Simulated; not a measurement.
# Zn2F4, BLYP: a self-consistent calculation at fixed positions

Program: an electronic-structure code (development build), plane waves with its own PAW datasets. The cell matches entry 9007539 of the Crystallography Open Database, at 1.037 times its volume per atom.

## Input

Lengths are in Å, energies in eV and positions fractional. Keys for the starting density, mixing and convergence are left out.

```yaml
crystal:
  lattice:
    - [4.762556, 0.0, 0.0]
    - [0.0, 4.762556, 0.0]
    - [0.0, 0.0, 3.17227]
  atoms:
    - { symbol: Zn, position: [0.0, 0.0, 0.0] }
    - { symbol: Zn, position: [0.5, 0.5, 0.5] }
    - { symbol: F, position: [0.3024, 0.3024, 0.0] }
    - { symbol: F, position: [0.1976, 0.8024, 0.5] }
    - { symbol: F, position: [0.6976, 0.6976, 0.0] }
    - { symbol: F, position: [0.8024, 0.1976, 0.5] }
kpoints:
  mp_grid: { grid: [4, 4, 6], shift: [0.5, 0.5, 0.0] }
magnetization:
  spin_polarized: false
scf:
  occupations: { method: fermi_dirac }
  lower_state_search: "off"
hamiltonian:
  pseudopotentials: { kind: paw }
  xc: blyp
basis:
  ecutwfc: 420
```

## Result

- Free energy: -9903.2978 eV per cell, -1650.5496 eV per atom (its zero depends on the PAW datasets)
- Energy extrapolated to zero smearing: -9903.2978 eV per cell
- Valence electrons: 52
- k-points at the start of the run: 12
- Spin: not polarised

Electrons near each atom are the smooth valence density's integral over a sphere (radii in Å: Zn 1.40, F 0.96). The spheres may overlap, only waves up to 11 Å⁻¹ are summed, and the values aren't ionic charges.

| Atom | Electrons |
|---|---|
| Zn 1 | 11.46 |
| Zn 2 | 11.46 |
| F 3 | 6.74 |
| F 4 | 6.74 |
| F 5 | 6.74 |
| F 6 | 6.74 |

Long-wave Fourier components of the smooth valence density, as its integral over the cell times exp(-iG·r), in electrons:

| h k l | d, Å | Re | Im |
|---|---|---|---|
| 1 1 0 | 3.368 | 20.0 | 0.00 |
| 1 -1 0 | 3.368 | 20.0 | 0.00 |
| 0 1 1 | 2.640 | 9.07 | 0.00 |
| 0 1 -1 | 2.640 | 9.07 | 0.00 |
| 1 0 1 | 2.640 | 9.07 | 0.00 |
| 1 0 -1 | 2.640 | 9.07 | 0.00 |
| 0 2 0 | 2.381 | -0.13 | 0.00 |
| 2 0 0 | 2.381 | -0.13 | 0.00 |
| 1 1 1 | 2.309 | -16.5 | 0.00 |
| 1 1 -1 | 2.309 | -16.5 | 0.00 |
| 1 -1 1 | 2.309 | 16.5 | 0.00 |
| 1 -1 -1 | 2.309 | 16.5 | 0.00 |
| 1 2 0 | 2.130 | 9.89 | 0.00 |
| 1 -2 0 | 2.130 | -9.89 | 0.00 |

This state isn't known to be the ground state.
